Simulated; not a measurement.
# Y2Cl2O4H4, PBE: a self-consistent calculation at fixed positions

Program: an electronic-structure code (development build), plane waves with its own PAW datasets. The cell is a known structure type with other elements put in, at an estimated volume. It was generated, and needn't be a real material.

## Input

Lengths are in Å, energies in eV and positions fractional. Keys for the starting density, mixing and convergence are left out.

```yaml
crystal:
  lattice:
    - [6.144635, 0.0, 0.0]
    - [0.0, 3.70452, 0.0]
    - [-2.305225, 0.0, 6.239193]
  atoms:
    - { symbol: "Y", position: [0.29844, 0.25, 0.1233] }
    - { symbol: "Y", position: [0.70156, 0.75, 0.8767] }
    - { symbol: Cl, position: [0.2416, 0.75, 0.4347] }
    - { symbol: Cl, position: [0.7584, 0.25, 0.5653] }
    - { symbol: O, position: [0.1009, 0.75, 0.9135] }
    - { symbol: O, position: [0.8991, 0.25, 0.0865] }
    - { symbol: H, position: [0.1189, 0.75, 0.773] }
    - { symbol: H, position: [0.8811, 0.25, 0.227] }
    - { symbol: O, position: [0.5619, 0.75, 0.1646] }
    - { symbol: O, position: [0.4381, 0.25, 0.8354] }
    - { symbol: H, position: [0.687, 0.75, 0.3042] }
    - { symbol: H, position: [0.313, 0.25, 0.6958] }
kpoints:
  mp_grid: { grid: [3, 5, 3], shift: [0.5, 0.0, 0.5] }
magnetization:
  spin_polarized: false
scf:
  occupations: { method: gaussian, width: 0.1574 }
  lower_state_search: "off"
hamiltonian:
  pseudopotentials: { kind: paw }
  xc: pbe
basis:
  ecutwfc: 420
```

## Result

- Free energy: -12204.7139 eV per cell, -1017.0595 eV per atom (its zero depends on the PAW datasets)
- Energy extrapolated to zero smearing: -12204.7139 eV per cell
- Valence electrons: 64
- k-points at the start of the run: 15
- Spin: not polarised

Electrons near each atom are the smooth valence density's integral over a sphere (radii in Å: Y 1.40, Cl 1.28, O 0.95, H 0.66). The spheres may overlap, only waves up to 11 Å⁻¹ are summed, and the values aren't ionic charges.

| Atom | Electrons |
|---|---|
| Y 1 | 8.80 |
| Y 2 | 8.80 |
| Cl 3 | 6.26 |
| Cl 4 | 6.26 |
| O 5 | 5.88 |
| O 6 | 5.88 |
| H 7 | 1.02 |
| H 8 | 1.02 |
| O 9 | 5.87 |
| O 10 | 5.87 |
| H 11 | 1.02 |
| H 12 | 1.02 |

Long-wave Fourier components of the smooth valence density, as its integral over the cell times exp(-iG·r), in electrons:

| h k l | d, Å | Re | Im |
|---|---|---|---|
| 0 0 1 | 6.239 | 16.8 | 0.00 |
| 1 0 0 | 5.764 | -5.28 | 0.00 |
| 1 0 -1 | 5.233 | 4.73 | 0.00 |
| 1 0 1 | 3.650 | -4.52 | 0.00 |
| 1 0 -2 | 3.256 | 4.81 | 0.00 |
| 0 1 1 | 3.185 | -1.49 | 0.00 |
| 0 1 -1 | 3.185 | 1.49 | 0.00 |
| 0 0 2 | 3.120 | 3.47 | 0.00 |
| 1 1 0 | 3.116 | -1.20 | 0.00 |
| 1 -1 0 | 3.116 | 1.20 | 0.00 |
| 2 0 -1 | 3.049 | 3.03 | 0.00 |
| 1 1 -1 | 3.024 | -0.60 | 0.00 |
| 1 -1 -1 | 3.024 | 0.60 | 0.00 |
| 2 0 0 | 2.882 | -6.44 | 0.00 |

This state isn't known to be the ground state.
